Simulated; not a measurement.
# Sr2F6RhNa, PBE: a self-consistent calculation at fixed positions

Program: an electronic-structure code (development build), plane waves with its own PAW datasets. The cell is a known structure type with other elements put in, at an estimated volume. It was generated, and needn't be a real material.

## Input

Lengths are in Å, energies in eV and positions fractional. Keys for the starting density, mixing and convergence are left out.

```yaml
crystal:
  lattice:
    - [0.0, 4.066774, 4.066774]
    - [4.066774, 0.0, 4.066774]
    - [4.066774, 4.066774, 0.0]
  atoms:
    - { symbol: Sr, position: [0.25, 0.25, 0.25] }
    - { symbol: Sr, position: [0.75, 0.75, 0.75] }
    - { symbol: F, position: [0.762, 0.238, 0.238] }
    - { symbol: F, position: [0.238, 0.762, 0.238] }
    - { symbol: F, position: [0.238, 0.762, 0.762] }
    - { symbol: F, position: [0.762, 0.238, 0.762] }
    - { symbol: F, position: [0.238, 0.238, 0.762] }
    - { symbol: F, position: [0.762, 0.762, 0.238] }
    - { symbol: Rh, position: [0.0, 0.0, 0.0] }
    - { symbol: Na, position: [0.5, 0.5, 0.5] }
kpoints:
  mp_grid: { grid: [4, 4, 4], shift: [0.0, 0.0, 0.0] }
magnetization:
  spin_polarized: false
scf:
  occupations: { method: fermi_dirac }
  lower_state_search: "off"
hamiltonian:
  pseudopotentials: { kind: paw }
  xc: pbe
basis:
  ecutwfc: 420
```

## Result

- Free energy: -19832.9106 eV per cell, -1983.2911 eV per atom (its zero depends on the PAW datasets)
- Energy extrapolated to zero smearing: -19832.8192 eV per cell
- Valence electrons: 88
- k-points at the start of the run: 8
- Spin: not polarised

Electrons near each atom are the smooth valence density's integral over a sphere (radii in Å: Sr 1.40, F 0.96, Rh 1.40, Na 1.40). The spheres may overlap, only waves up to 11 Å⁻¹ are summed, and the values aren't ionic charges.

| Atom | Electrons |
|---|---|
| Sr 1 | 7.96 |
| Sr 2 | 7.96 |
| F 3 | 6.77 |
| F 4 | 6.77 |
| F 5 | 6.77 |
| F 6 | 6.77 |
| F 7 | 6.77 |
| F 8 | 6.77 |
| Rh 9 | 17.38 |
| Na 10 | 8.94 |

Long-wave Fourier components of the smooth valence density, as its integral over the cell times exp(-iG·r), in electrons:

| h k l | d, Å | Re | Im |
|---|---|---|---|
| 0 0 1 | 4.696 | 8.95 | 0.00 |
| 0 1 0 | 4.696 | 8.95 | 0.00 |
| 1 0 0 | 4.696 | 8.95 | 0.00 |
| 1 1 1 | 4.696 | 8.95 | 0.00 |
| 0 1 1 | 4.067 | 20.7 | 0.00 |
| 1 0 1 | 4.067 | 20.7 | 0.00 |
| 1 1 0 | 4.067 | 20.7 | 0.00 |
| 0 1 -1 | 2.876 | 15.2 | 0.00 |
| 1 0 -1 | 2.876 | 15.2 | 0.00 |
| 1 1 2 | 2.876 | 15.2 | 0.00 |
| 1 -1 0 | 2.876 | 15.2 | 0.00 |
| 1 2 1 | 2.876 | 15.2 | 0.00 |
| 2 1 1 | 2.876 | 15.2 | 0.00 |
| 0 1 2 | 2.452 | 2.11 | 0.00 |

This state isn't known to be the ground state.
